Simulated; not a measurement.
# DyO2, r2SCAN: a self-consistent calculation at fixed positions

Program: an electronic-structure code (development build), plane waves with its own PAW datasets. The cell is a known structure type with other elements put in, then strained and with its atoms displaced. It was generated, and needn't be a real material.

## Input

Lengths are in Å, energies in eV and positions fractional. Keys for the starting density, mixing and convergence are left out.

```yaml
crystal:
  lattice:
    - [0.012273, 2.732469, 2.728944]
    - [2.736194, 0.011688, 2.729529]
    - [2.744886, 2.741747, 0.002995]
  atoms:
    - { symbol: Dy, position: [0.003861, 0.994747, 0.991933] }
    - { symbol: O, position: [0.254709, 0.251771, 0.235433] }
    - { symbol: O, position: [0.751675, 0.771669, 0.732025] }
kpoints:
  mp_grid: { grid: [6, 6, 6], shift: [0.5, 0.0, 0.5] }
magnetization:
  spin_polarized: true
scf:
  occupations: { method: fermi_dirac, width: 0.0113 }
hamiltonian:
  pseudopotentials: { kind: paw }
  xc: r2scan
basis:
  ecutwfc: 500
```

## Result

- Free energy: -11759.2475 eV per cell, -3919.7492 eV per atom (its zero depends on the PAW datasets)
- Energy extrapolated to zero smearing: -11759.2472 eV per cell
- Valence electrons: 32
- k-points at the start of the run: 108
- Spin: collinear
- Total spin moment of the cell: about 6.0 μB

Electrons near each atom are the smooth valence density's integral over a sphere (radii in Å: Dy 1.40, O 0.95). The spheres may overlap, only waves up to 11 Å⁻¹ are summed, and the values aren't ionic charges. The spin moments are the program's own, from other spheres that don't overlap.

| Atom | Electrons | Spin moment, μB |
|---|---|---|
| Dy 1 | 17.68 | 5.17 |
| O 2 | 5.64 | 0.40 |
| O 3 | 5.64 | 0.40 |

Long-wave Fourier components of the smooth valence density, as its integral over the cell times exp(-iG·r), in electrons:

| h k l | d, Å | Re | Im |
|---|---|---|---|
| 1 1 1 | 3.164 | 12.5 | 0.76 |
| 0 0 1 | 3.159 | 12.8 | 0.64 |
| 0 1 0 | 3.146 | 13.4 | 0.38 |
| 1 0 0 | 3.145 | 12.8 | -0.31 |
| 0 1 1 | 2.734 | 3.06 | 0.73 |
| 1 0 1 | 2.731 | 3.14 | -0.39 |
| 1 1 0 | 2.728 | 3.12 | 0.90 |
| 1 1 2 | 1.940 | 13.8 | 1.53 |
| 1 2 1 | 1.932 | 13.8 | 0.37 |
| 2 1 1 | 1.931 | 13.8 | 0.22 |
| 1 0 -1 | 1.930 | 13.8 | -1.31 |
| 0 1 -1 | 1.929 | 13.7 | -1.14 |
| 1 -1 0 | 1.925 | 13.7 | -0.16 |
| 1 2 2 | 1.653 | 6.75 | 0.93 |

This state isn't known to be the ground state. An open f shell has many self-consistent states, and a run often ends in a higher one.
